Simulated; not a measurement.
# GeLaP2O8, r2SCAN: a self-consistent calculation at fixed positions

Program: an electronic-structure code (development build), plane waves with its own PAW datasets. The cell is a known structure type with other elements put in, then strained and with its atoms displaced. It was generated, and needn't be a real material.

## Input

Lengths are in Å, energies in eV and positions fractional. Keys for the starting density, mixing and convergence are left out.

```yaml
crystal:
  lattice:
    - [3.820484, 2.430465, 0.037075]
    - [3.90666, -2.564161, -0.035606]
    - [0.510568, -0.114003, -7.193469]
  atoms:
    - { symbol: Ge, position: [0.992646, 0.996598, 0.003282] }
    - { symbol: La, position: [0.999999, 0.999642, 0.498055] }
    - { symbol: P, position: [0.368951, 0.360192, 0.79881] }
    - { symbol: P, position: [0.638764, 0.632521, 0.207464] }
    - { symbol: O, position: [0.245567, 0.225246, 0.955859] }
    - { symbol: O, position: [0.758461, 0.772821, 0.051098] }
    - { symbol: O, position: [0.318237, 0.312894, 0.604724] }
    - { symbol: O, position: [0.685463, 0.693756, 0.390144] }
    - { symbol: O, position: [0.728633, 0.235724, 0.810191] }
    - { symbol: O, position: [0.761122, 0.27901, 0.182616] }
    - { symbol: O, position: [0.278954, 0.756878, 0.185079] }
    - { symbol: O, position: [0.233717, 0.723574, 0.813922] }
kpoints:
  mp_grid: { grid: [4, 4, 3], shift: [0.0, 0.5, 0.0] }
magnetization:
  spin_polarized: false
scf:
  occupations: { method: fermi_dirac, width: 0.0408 }
  lower_state_search: "off"
hamiltonian:
  pseudopotentials: { kind: paw }
  xc: r2scan
basis:
  ecutwfc: 500
```

## Result

- Free energy: -16641.1430 eV per cell, -1386.7619 eV per atom (its zero depends on the PAW datasets)
- Energy extrapolated to zero smearing: -16641.1193 eV per cell
- Valence electrons: 83
- k-points at the start of the run: 24
- Spin: not polarised

Electrons near each atom are the smooth valence density's integral over a sphere (radii in Å: Ge 1.40, La 1.40, P 1.39, O 0.95). The spheres may overlap, only waves up to 11 Å⁻¹ are summed, and the values aren't ionic charges.

| Atom | Electrons |
|---|---|
| Ge 1 | 14.86 |
| La 2 | 8.15 |
| P 3 | 10.78 |
| P 4 | 11.27 |
| O 5 | 6.10 |
| O 6 | 6.14 |
| O 7 | 5.99 |
| O 8 | 6.07 |
| O 9 | 6.09 |
| O 10 | 6.03 |
| O 11 | 6.09 |
| O 12 | 5.99 |

Long-wave Fourier components of the smooth valence density, as its integral over the cell times exp(-iG·r), in electrons:

| h k l | d, Å | Re | Im |
|---|---|---|---|
| 0 0 1 | 7.191 | 17.1 | -0.68 |
| 0 1 0 | 4.252 | 10.4 | 0.30 |
| 1 0 0 | 4.128 | 9.04 | 0.65 |
| 1 1 0 | 3.852 | 18.2 | 1.10 |
| 0 1 1 | 3.766 | 20.3 | 0.17 |
| 1 0 1 | 3.601 | 19.2 | 0.37 |
| 0 0 2 | 3.596 | 8.61 | -0.80 |
| 0 1 -1 | 3.562 | -3.72 | 0.18 |
| 1 0 -1 | 3.560 | -3.99 | 0.43 |
| 1 1 1 | 3.499 | -3.41 | 0.76 |
| 1 1 -1 | 3.301 | 20.0 | 0.27 |
| 0 1 2 | 2.836 | 13.1 | -0.23 |
| 1 0 2 | 2.729 | 12.2 | -0.28 |
| 1 1 2 | 2.725 | -4.38 | 0.25 |

This state isn't known to be the ground state.
